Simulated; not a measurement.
# Yb4Rh4Pd4, PBE: a self-consistent calculation at fixed positions

Program: an electronic-structure code (development build), plane waves with its own PAW datasets. The cell is a known structure type with other elements put in, then strained and with its atoms displaced. It was generated, and needn't be a real material.

## Input

Lengths are in Å, energies in eV and positions fractional. Keys for the starting density, mixing and convergence are left out.

```yaml
crystal:
  lattice:
    - [6.816374, 0.184353, 0.085119]
    - [0.112504, 4.135906, 0.063061]
    - [0.09937, 0.120634, 7.707394]
  atoms:
    - { symbol: Yb, position: [0.04005, 0.258541, 0.675251] }
    - { symbol: Yb, position: [0.469732, 0.73208, 0.177487] }
    - { symbol: Yb, position: [0.543963, 0.217839, 0.807058] }
    - { symbol: Yb, position: [0.964068, 0.734863, 0.326741] }
    - { symbol: Rh, position: [0.249138, 0.262026, 0.378752] }
    - { symbol: Rh, position: [0.21986, 0.759653, 0.874309] }
    - { symbol: Rh, position: [0.752882, 0.275308, 0.116373] }
    - { symbol: Rh, position: [0.725625, 0.747854, 0.615134] }
    - { symbol: Pd, position: [0.138088, 0.223948, 0.061679] }
    - { symbol: Pd, position: [0.373719, 0.766136, 0.574561] }
    - { symbol: Pd, position: [0.628305, 0.253102, 0.438728] }
    - { symbol: Pd, position: [0.835411, 0.771274, 0.941235] }
kpoints:
  mp_grid: { grid: [3, 4, 3], shift: [0.5, 0.5, 0.0] }
magnetization:
  spin_polarized: false
scf:
  occupations: { method: fermi_dirac }
  lower_state_search: "off"
hamiltonian:
  pseudopotentials: { kind: paw }
  xc: pbe
basis:
  ecutwfc: 420
```

## Result

- Free energy: -108686.9281 eV per cell, -9057.2440 eV per atom (its zero depends on the PAW datasets)
- Energy extrapolated to zero smearing: -108686.4852 eV per cell
- Valence electrons: 236
- k-points at the start of the run: 18
- Spin: not polarised

Electrons near each atom are the smooth valence density's integral over a sphere (radii in Å: Yb 1.40, Rh 1.40, Pd 1.40). The spheres may overlap, only waves up to 11 Å⁻¹ are summed, and the values aren't ionic charges.

| Atom | Electrons |
|---|---|
| Yb 1 | 22.17 |
| Yb 2 | 22.15 |
| Yb 3 | 22.20 |
| Yb 4 | 22.16 |
| Rh 5 | 16.40 |
| Rh 6 | 16.40 |
| Rh 7 | 16.44 |
| Rh 8 | 16.53 |
| Pd 9 | 17.43 |
| Pd 10 | 17.53 |
| Pd 11 | 17.49 |
| Pd 12 | 17.48 |

Long-wave Fourier components of the smooth valence density, as its integral over the cell times exp(-iG·r), in electrons:

| h k l | d, Å | Re | Im |
|---|---|---|---|
| 0 0 1 | 7.703 | -2.54 | 2.20 |
| 1 0 0 | 6.807 | -2.98 | 3.11 |
| 1 0 1 | 5.163 | 5.60 | -0.03 |
| 1 0 -1 | 5.041 | 5.33 | 3.86 |
| 0 1 0 | 4.130 | 1.71 | 0.34 |
| 0 0 2 | 3.852 | -5.83 | -3.91 |
| 0 1 1 | 3.686 | 15.1 | 10.4 |
| 1 1 0 | 3.618 | -5.29 | -4.16 |
| 0 1 -1 | 3.595 | -6.69 | -7.35 |
| 1 -1 0 | 3.450 | 0.35 | 0.26 |
| 2 0 0 | 3.404 | 7.72 | -12.6 |
| 1 0 2 | 3.387 | 8.61 | 9.83 |
| 1 1 1 | 3.325 | 7.70 | -4.48 |
| 1 0 -2 | 3.318 | -3.70 | -2.98 |

This state isn't known to be the ground state.
